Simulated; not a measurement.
# VN, a composed functional: a self-consistent calculation at fixed positions

Program: an electronic-structure code (development build), plane waves with its own PAW datasets. The cell is a known structure type with other elements put in, at an estimated volume. It was generated, and needn't be a real material.

## Input

Lengths are in Å, energies in eV and positions fractional. Keys for the starting density, mixing and convergence are left out.

```yaml
crystal:
  lattice:
    - [0.0, 2.017956, 2.017956]
    - [2.017956, 0.0, 2.017956]
    - [2.017956, 2.017956, 0.0]
  atoms:
    - { symbol: V, position: [0.0, 0.0, 0.0] }
    - { symbol: "N", position: [0.5, 0.5, 0.5] }
kpoints:
  mp_grid: { grid: [8, 8, 8], shift: [0.0, 0.0, 0.0] }
magnetization:
  spin_polarized: false
scf:
  occupations: { method: fermi_dirac, width: 0.0225 }
  lower_state_search: "off"
hamiltonian:
  pseudopotentials: { kind: paw }
  xc: { exchange: { rpbe: 0.63, slater: 0.37 }, correlation: pbe }
basis:
  ecutwfc: 420
```

## Result

- Free energy: -3268.0385 eV per cell, -1634.0192 eV per atom (its zero depends on the PAW datasets)
- Energy extrapolated to zero smearing: -3268.0357 eV per cell
- Valence electrons: 18
- k-points at the start of the run: 29
- Spin: not polarised

Electrons near each atom are the smooth valence density's integral over a sphere (radii in Å: V 1.40, N 1.02). The spheres may overlap, only waves up to 11 Å⁻¹ are summed, and the values aren't ionic charges.

| Atom | Electrons |
|---|---|
| V 1 | 13.43 |
| N 2 | 5.16 |

Long-wave Fourier components of the smooth valence density, as its integral over the cell times exp(-iG·r), in electrons:

| h k l | d, Å | Re | Im |
|---|---|---|---|
| 0 0 1 | 2.330 | 4.10 | 0.00 |
| 0 1 0 | 2.330 | 4.10 | 0.00 |
| 1 0 0 | 2.330 | 4.10 | 0.00 |
| 1 1 1 | 2.330 | 4.10 | 0.00 |
| 0 1 1 | 2.018 | 7.84 | 0.00 |
| 1 0 1 | 2.018 | 7.84 | 0.00 |
| 1 1 0 | 2.018 | 7.84 | 0.00 |
| 0 1 -1 | 1.427 | 4.26 | 0.00 |
| 1 0 -1 | 1.427 | 4.26 | 0.00 |
| 1 1 2 | 1.427 | 4.26 | 0.00 |
| 1 2 1 | 1.427 | 4.26 | 0.00 |
| 1 -1 0 | 1.427 | 4.26 | 0.00 |
| 2 1 1 | 1.427 | 4.26 | 0.00 |
| 0 1 2 | 1.217 | 1.85 | 0.00 |

This state isn't known to be the ground state.
